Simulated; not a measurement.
# Sr2Si2, PBE: a self-consistent calculation at fixed positions

Program: an electronic-structure code (development build), plane waves with its own PAW datasets. The cell is disordered. It was generated, and needn't be a real material.

## Input

Lengths are in Å, energies in eV and positions fractional. Keys for the starting density, mixing and convergence are left out.

```yaml
crystal:
  lattice:
    - [4.70001, -0.530434, 1.224992]
    - [0.137716, 4.908876, 0.175495]
    - [0.572045, 1.044823, 5.637235]
  atoms:
    - { symbol: Sr, position: [0.501904, 0.834796, 0.769677] }
    - { symbol: Sr, position: [0.141445, 0.383437, 0.497257] }
    - { symbol: Si, position: [0.860749, 0.537226, 0.080622] }
    - { symbol: Si, position: [0.996089, 0.035264, 0.148737] }
kpoints:
  mp_grid: { grid: [4, 4, 4], shift: [0.0, 0.0, 0.0] }
magnetization:
  spin_polarized: false
scf:
  occupations: { method: fermi_dirac }
  lower_state_search: "off"
hamiltonian:
  pseudopotentials: { kind: paw }
  xc: pbe
basis:
  ecutwfc: 420
```

## Result

- Free energy: -8360.0545 eV per cell, -2090.0136 eV per atom (its zero depends on the PAW datasets)
- Energy extrapolated to zero smearing: -8360.0198 eV per cell
- Valence electrons: 28
- k-points at the start of the run: 36
- Spin: not polarised

Electrons near each atom are the smooth valence density's integral over a sphere (radii in Å: Sr 1.40, Si 1.40). The spheres may overlap, only waves up to 11 Å⁻¹ are summed, and the values aren't ionic charges.

| Atom | Electrons |
|---|---|
| Sr 1 | 8.06 |
| Sr 2 | 8.05 |
| Si 3 | 3.11 |
| Si 4 | 3.04 |

Long-wave Fourier components of the smooth valence density, as its integral over the cell times exp(-iG·r), in electrons:

| h k l | d, Å | Re | Im |
|---|---|---|---|
| 0 0 1 | 5.274 | -2.32 | 3.57 |
| 0 1 0 | 4.737 | -1.62 | 1.39 |
| 1 0 0 | 4.572 | 1.47 | -3.29 |
| 1 0 1 | 4.261 | -1.74 | -2.35 |
| 0 1 1 | 4.083 | -1.19 | 7.47 |
| 1 -1 0 | 3.577 | -1.55 | 9.12 |
| 1 1 1 | 3.272 | 8.18 | -5.34 |
| 0 1 -1 | 3.146 | 7.88 | 1.74 |
| 1 -1 1 | 3.073 | -4.58 | -7.98 |
| 1 1 0 | 3.062 | -6.96 | -4.23 |
| 1 0 -1 | 2.981 | -2.69 | 9.73 |
| 1 -1 -1 | 2.860 | 3.51 | -1.94 |
| 1 0 2 | 2.730 | 7.11 | -4.80 |
| 0 0 2 | 2.637 | 0.25 | 0.29 |

This state isn't known to be the ground state.
